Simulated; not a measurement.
# Ir, PBE: a self-consistent calculation at fixed positions

Program: an electronic-structure code (development build), plane waves with its own PAW datasets. The system is an isolated atom, molecule or cluster in a periodic box.

## Input

Lengths are in Å, energies in eV and positions fractional. Keys for the starting density, mixing and convergence are left out.

```yaml
crystal:
  lattice:
    - [7.345061, 0.0, 0.0]
    - [0.0, 7.345061, 0.0]
    - [0.0, 0.0, 7.345061]
  atoms:
    - { symbol: Ir, position: [0.5, 0.5, 0.5], spin: 3.0 }
kpoints:
  mp_grid: { grid: [1, 1, 1], shift: [0.0, 0.0, 0.0] }
magnetization:
  spin_polarized: true
scf:
  occupations: { method: fermi_dirac }
hamiltonian:
  pseudopotentials: { kind: paw }
  xc: pbe
basis:
  ecutwfc: 420
```

## Result

- Free energy: -11928.1507 eV per cell, -11928.1507 eV per atom (its zero depends on the PAW datasets)
- Energy extrapolated to zero smearing: -11928.0523 eV per cell
- Valence electrons: 17
- k-points at the start of the run: 1 (the crystal's symmetry wasn't imposed)
- Spin: collinear
- Total spin moment of the cell: about 3.0 μB

Electrons near each atom are the smooth valence density's integral over a sphere (radii in Å: Ir 1.40). The spheres may overlap, only waves up to 11 Å⁻¹ are summed, and the values aren't ionic charges. The spin moments are the program's own, from other spheres that don't overlap.

| Atom | Electrons | Spin moment, μB |
|---|---|---|
| Ir 1 | 15.24 | 3.00 |

Long-wave Fourier components of the smooth valence density, as its integral over the cell times exp(-iG·r), in electrons:

| h k l | d, Å | Re | Im |
|---|---|---|---|
| 0 0 1 | 7.345 | -15.3 | 0.00 |
| 0 1 0 | 7.345 | -15.3 | 0.00 |
| 1 0 0 | 7.345 | -15.3 | 0.00 |
| 0 1 1 | 5.194 | 13.9 | 0.00 |
| 0 1 -1 | 5.194 | 13.9 | 0.00 |
| 1 0 1 | 5.194 | 13.9 | 0.00 |
| 1 0 -1 | 5.194 | 13.9 | 0.00 |
| 1 1 0 | 5.194 | 13.9 | 0.00 |
| 1 -1 0 | 5.194 | 13.9 | 0.00 |
| 1 1 1 | 4.241 | -12.7 | 0.00 |
| 1 1 -1 | 4.241 | -12.7 | 0.00 |
| 1 -1 1 | 4.241 | -12.7 | 0.00 |
| 1 -1 -1 | 4.241 | -12.7 | 0.00 |
| 0 0 2 | 3.672 | 11.7 | 0.00 |

This state isn't known to be the ground state.
